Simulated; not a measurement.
# Pt7Cu, r2SCAN: a self-consistent calculation at fixed positions

Program: an electronic-structure code (development build), plane waves with its own PAW datasets. The cell is a slab in vacuum. It was generated, and needn't be a real material.

## Input

Lengths are in Å, energies in eV and positions fractional. Keys for the starting density, mixing and convergence are left out.

```yaml
crystal:
  lattice:
    - [5.637403, 0.0, 0.0]
    - [2.824679, -4.879448, 0.0]
    - [0.0, 0.0, 19.38172099]
  atoms:
    - { symbol: Pt, position: [0.573585, 0.600923, 0.43855755] }
    - { symbol: Pt, position: [0.250209, 0.721644, 0.55678126] }
    - { symbol: Pt, position: [0.065803, 0.580688, 0.44297259] }
    - { symbol: Pt, position: [0.572413, 0.095719, 0.4406764] }
    - { symbol: Pt, position: [0.760151, 0.257518, 0.56144245] }
    - { symbol: Pt, position: [0.769063, 0.730982, 0.5611807] }
    - { symbol: Pt, position: [0.065535, 0.099485, 0.4446864] }
    - { symbol: Cu, position: [0.235115, 0.25816, 0.55594706] }
kpoints:
  mp_grid: { grid: [4, 4, 1], shift: [0.0, 0.0, 0.0] }
magnetization:
  spin_polarized: false
scf:
  occupations: { method: cold, width: 0.0235 }
  lower_state_search: "off"
hamiltonian:
  pseudopotentials: { kind: paw }
  xc: r2scan
efield:
  axis: 3
  dipole_correction: true
basis:
  ecutwfc: 500
```

## Result

- Free energy: -94382.3954 eV per cell, -11797.7994 eV per atom (its zero depends on the PAW datasets)
- Energy extrapolated to zero smearing: -94382.3953 eV per cell
- Valence electrons: 145
- k-points at the start of the run: 10
- Spin: not polarised

Electrons near each atom are the smooth valence density's integral over a sphere (radii in Å: Pt 1.40, Cu 1.40). The spheres may overlap, only waves up to 11 Å⁻¹ are summed, and the values aren't ionic charges.

| Atom | Electrons |
|---|---|
| Pt 1 | 16.81 |
| Pt 2 | 16.85 |
| Pt 3 | 16.88 |
| Pt 4 | 16.80 |
| Pt 5 | 16.83 |
| Pt 6 | 16.84 |
| Pt 7 | 16.86 |
| Cu 8 | 18.38 |

Long-wave Fourier components of the smooth valence density, as its integral over the cell times exp(-iG·r), in electrons:

| h k l | d, Å | Re | Im |
|---|---|---|---|
| 0 0 1 | 19.382 | -134 | 0.61 |
| 0 0 2 | 9.691 | 102 | -1.24 |
| 0 0 3 | 6.461 | -58.4 | 1.89 |
| 1 1 0 | 4.884 | -4.53 | -0.98 |
| 0 1 0 | 4.879 | -6.57 | -3.68 |
| 1 0 0 | 4.879 | 4.83 | -1.11 |
| 0 0 4 | 4.845 | 12.1 | -2.43 |
| 1 1 1 | 4.736 | 3.83 | 0.73 |
| 1 1 -1 | 4.736 | 4.84 | 1.03 |
| 0 1 1 | 4.732 | 6.65 | 1.97 |
| 0 1 -1 | 4.732 | 5.28 | 5.23 |
| 1 0 1 | 4.731 | -3.97 | 3.57 |
| 1 0 -1 | 4.731 | -5.44 | -0.43 |
| 1 1 2 | 4.362 | -2.82 | -0.12 |

This state isn't known to be the ground state.
